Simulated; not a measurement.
# TiK2F6, PBE: a self-consistent calculation at fixed positions

Program: an electronic-structure code (development build), plane waves with its own PAW datasets. The cell is a known structure type with other elements put in, then strained and with its atoms displaced. It was generated, and needn't be a real material.

## Input

Lengths are in Å, energies in eV and positions fractional. Keys for the starting density, mixing and convergence are left out.

```yaml
crystal:
  lattice:
    - [6.06666, -0.000221, 0.104038]
    - [-3.033522, 5.308895, -0.001708]
    - [0.083793, 0.04679, 4.862524]
  atoms:
    - { symbol: Ti, position: [0.994179, 0.988793, 0.994991] }
    - { symbol: K, position: [0.669647, 0.333262, 0.315114] }
    - { symbol: K, position: [0.334847, 0.657806, 0.695854] }
    - { symbol: F, position: [0.145705, 0.858123, 0.197244] }
    - { symbol: F, position: [0.13523, 0.285817, 0.202916] }
    - { symbol: F, position: [0.707824, 0.860955, 0.214585] }
    - { symbol: F, position: [0.855052, 0.139758, 0.796964] }
    - { symbol: F, position: [0.298153, 0.155334, 0.784617] }
    - { symbol: F, position: [0.849195, 0.709497, 0.792907] }
kpoints:
  mp_grid: { grid: [4, 4, 4], shift: [0.0, 0.5, 0.0] }
magnetization:
  spin_polarized: false
scf:
  occupations: { method: fermi_dirac }
  lower_state_search: "off"
hamiltonian:
  pseudopotentials: { kind: paw }
  xc: pbe
basis:
  ecutwfc: 420
```

## Result

- Free energy: -10437.6073 eV per cell, -1159.7341 eV per atom (its zero depends on the PAW datasets)
- Energy extrapolated to zero smearing: -10437.6073 eV per cell
- Valence electrons: 72
- k-points at the start of the run: 32
- Spin: not polarised

Electrons near each atom are the smooth valence density's integral over a sphere (radii in Å: Ti 1.40, K 1.40, F 0.96). The spheres may overlap, only waves up to 11 Å⁻¹ are summed, and the values aren't ionic charges.

| Atom | Electrons |
|---|---|
| Ti 1 | 13.06 |
| K 2 | 7.77 |
| K 3 | 7.77 |
| F 4 | 6.75 |
| F 5 | 6.72 |
| F 6 | 6.74 |
| F 7 | 6.74 |
| F 8 | 6.73 |
| F 9 | 6.75 |

Long-wave Fourier components of the smooth valence density, as its integral over the cell times exp(-iG·r), in electrons:

| h k l | d, Å | Re | Im |
|---|---|---|---|
| 0 1 0 | 5.308 | 15.3 | -0.01 |
| 1 -1 0 | 5.267 | 15.8 | 0.56 |
| 1 0 0 | 5.264 | 15.1 | 0.86 |
| 0 0 1 | 4.860 | 14.7 | 0.58 |
| 1 0 1 | 3.643 | 16.4 | -0.76 |
| 0 1 1 | 3.619 | 11.0 | 0.30 |
| 1 -1 1 | 3.608 | 10.7 | 1.35 |
| 0 1 -1 | 3.551 | 15.4 | 1.50 |
| 1 -1 -1 | 3.536 | 14.7 | -1.24 |
| 1 0 -1 | 3.503 | 11.0 | 0.33 |
| 1 -2 0 | 3.057 | 8.32 | -0.58 |
| 1 1 0 | 3.056 | 8.04 | 1.04 |
| 2 -1 0 | 3.032 | 7.91 | 0.34 |
| 0 2 0 | 2.654 | -11.6 | 0.68 |

This state isn't known to be the ground state.
